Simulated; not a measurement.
# SmBi2, r2SCAN: a self-consistent calculation at fixed positions

Program: an electronic-structure code (development build), plane waves with its own PAW datasets. The cell is a known structure type with other elements put in, then strained and with its atoms displaced. It was generated, and needn't be a real material.

## Input

Lengths are in Å, energies in eV and positions fractional. Keys for the starting density, mixing and convergence are left out.

```yaml
crystal:
  lattice:
    - [-0.001392, 3.614495, 3.572547]
    - [3.574196, -0.003765, 3.57492]
    - [3.595576, 3.638248, -0.025145]
  atoms:
    - { symbol: Sm, position: [0.992516, 0.988685, 0.020435] }
    - { symbol: Bi, position: [0.249707, 0.230733, 0.251603] }
    - { symbol: Bi, position: [0.722042, 0.761599, 0.783422] }
kpoints:
  mp_grid: { grid: [4, 4, 4], shift: [0.0, 0.0, 0.0] }
magnetization:
  spin_polarized: false
scf:
  occupations: { method: fermi_dirac }
  lower_state_search: standard
hamiltonian:
  pseudopotentials: { kind: paw }
  xc: r2scan
basis:
  ecutwfc: 500
```

## Result

- Free energy: -33076.1168 eV per cell, -11025.3723 eV per atom (its zero depends on the PAW datasets)
- Energy extrapolated to zero smearing: -33076.0368 eV per cell
- Valence electrons: 46
- k-points at the start of the run: 36
- Spin: not polarised

Electrons near each atom are the smooth valence density's integral over a sphere (radii in Å: Sm 1.40, Bi 1.40). The spheres may overlap, only waves up to 11 Å⁻¹ are summed, and the values aren't ionic charges.

| Atom | Electrons |
|---|---|
| Sm 1 | 13.85 |
| Bi 2 | 12.97 |
| Bi 3 | 12.97 |

Long-wave Fourier components of the smooth valence density, as its integral over the cell times exp(-iG·r), in electrons:

| h k l | d, Å | Re | Im |
|---|---|---|---|
| 0 0 1 | 4.184 | 13.2 | -1.67 |
| 0 1 0 | 4.151 | 13.1 | 0.85 |
| 1 0 0 | 4.147 | 9.31 | 0.35 |
| 1 1 1 | 4.145 | 8.83 | -0.12 |
| 1 0 1 | 3.628 | -8.78 | -0.43 |
| 1 1 0 | 3.586 | -8.63 | -0.92 |
| 0 1 1 | 3.586 | -8.27 | 1.01 |
| 0 1 -1 | 2.560 | 20.1 | 3.20 |
| 1 1 2 | 2.557 | 19.9 | -2.37 |
| 1 0 -1 | 2.544 | 19.6 | 3.77 |
| 1 -1 0 | 2.543 | 19.9 | 0.64 |
| 2 1 1 | 2.541 | 19.9 | 1.44 |
| 1 2 1 | 2.528 | 19.7 | 0.77 |
| 1 0 2 | 2.192 | 4.65 | -1.09 |

This state isn't known to be the ground state.
